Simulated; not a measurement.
# Tl3Pd3Cd3, r2SCAN: a self-consistent calculation at fixed positions

Program: an electronic-structure code (development build), plane waves with its own PAW datasets. The cell is a known structure type with other elements put in, then strained and with its atoms displaced. It was generated, and needn't be a real material.

## Input

Lengths are in Å, energies in eV and positions fractional. Keys for the starting density, mixing and convergence are left out.

```yaml
crystal:
  lattice:
    - [3.749855, 6.48853, -0.004575]
    - [-3.731956, 6.478196, -0.00397]
    - [-0.000371, -0.003023, 4.584564]
  atoms:
    - { symbol: Tl, position: [0.328248, 0.320196, 0.513162] }
    - { symbol: Tl, position: [0.668034, 0.653505, 0.509726] }
    - { symbol: Pd, position: [0.576384, 0.433288, 0.006086] }
    - { symbol: Pd, position: [0.436304, 0.992584, 0.00986] }
    - { symbol: Pd, position: [0.988985, 0.580438, 0.990386] }
    - { symbol: Tl, position: [0.995536, 0.006539, 0.980648] }
    - { symbol: Cd, position: [0.253778, 0.74531, 0.486727] }
    - { symbol: Cd, position: [0.75217, 0.991803, 0.484823] }
    - { symbol: Cd, position: [0.99971, 0.252177, 0.525705] }
kpoints:
  mp_grid: { grid: [3, 3, 4], shift: [0.0, 0.0, 0.0] }
magnetization:
  spin_polarized: false
scf:
  occupations: { method: fermi_dirac }
  lower_state_search: "off"
hamiltonian:
  pseudopotentials: { kind: paw }
  xc: r2scan
basis:
  ecutwfc: 500
```

## Result

- Free energy: -80135.0082 eV per cell, -8903.8898 eV per atom (its zero depends on the PAW datasets)
- Energy extrapolated to zero smearing: -80134.9186 eV per cell
- Valence electrons: 153
- k-points at the start of the run: 19
- Spin: not polarised

Electrons near each atom are the smooth valence density's integral over a sphere (radii in Å: Tl 1.40, Pd 1.40, Cd 1.40). The spheres may overlap, only waves up to 11 Å⁻¹ are summed, and the values aren't ionic charges.

| Atom | Electrons |
|---|---|
| Tl 1 | 11.29 |
| Tl 2 | 11.31 |
| Pd 3 | 17.00 |
| Pd 4 | 16.99 |
| Pd 5 | 16.99 |
| Tl 6 | 11.35 |
| Cd 7 | 18.67 |
| Cd 8 | 18.67 |
| Cd 9 | 18.74 |

Long-wave Fourier components of the smooth valence density, as its integral over the cell times exp(-iG·r), in electrons:

| h k l | d, Å | Re | Im |
|---|---|---|---|
| 1 0 0 | 6.488 | 5.06 | 2.53 |
| 1 1 0 | 6.483 | 3.62 | -2.29 |
| 0 1 0 | 6.473 | 4.42 | 1.58 |
| 0 0 1 | 4.585 | -14.4 | 1.68 |
| 2 1 0 | 3.747 | -5.69 | -6.97 |
| 1 0 -1 | 3.746 | -9.49 | -2.75 |
| 1 1 -1 | 3.746 | -11.4 | 0.93 |
| 1 0 1 | 3.743 | -9.16 | 7.20 |
| 0 1 -1 | 3.742 | -11.9 | 3.19 |
| 1 1 1 | 3.741 | -5.19 | -1.80 |
| 1 -1 0 | 3.741 | -4.82 | 8.00 |
| 0 1 1 | 3.740 | -4.91 | -1.01 |
| 1 2 0 | 3.738 | -8.70 | 11.2 |
| 2 0 0 | 3.244 | 13.4 | 1.79 |

This state isn't known to be the ground state.
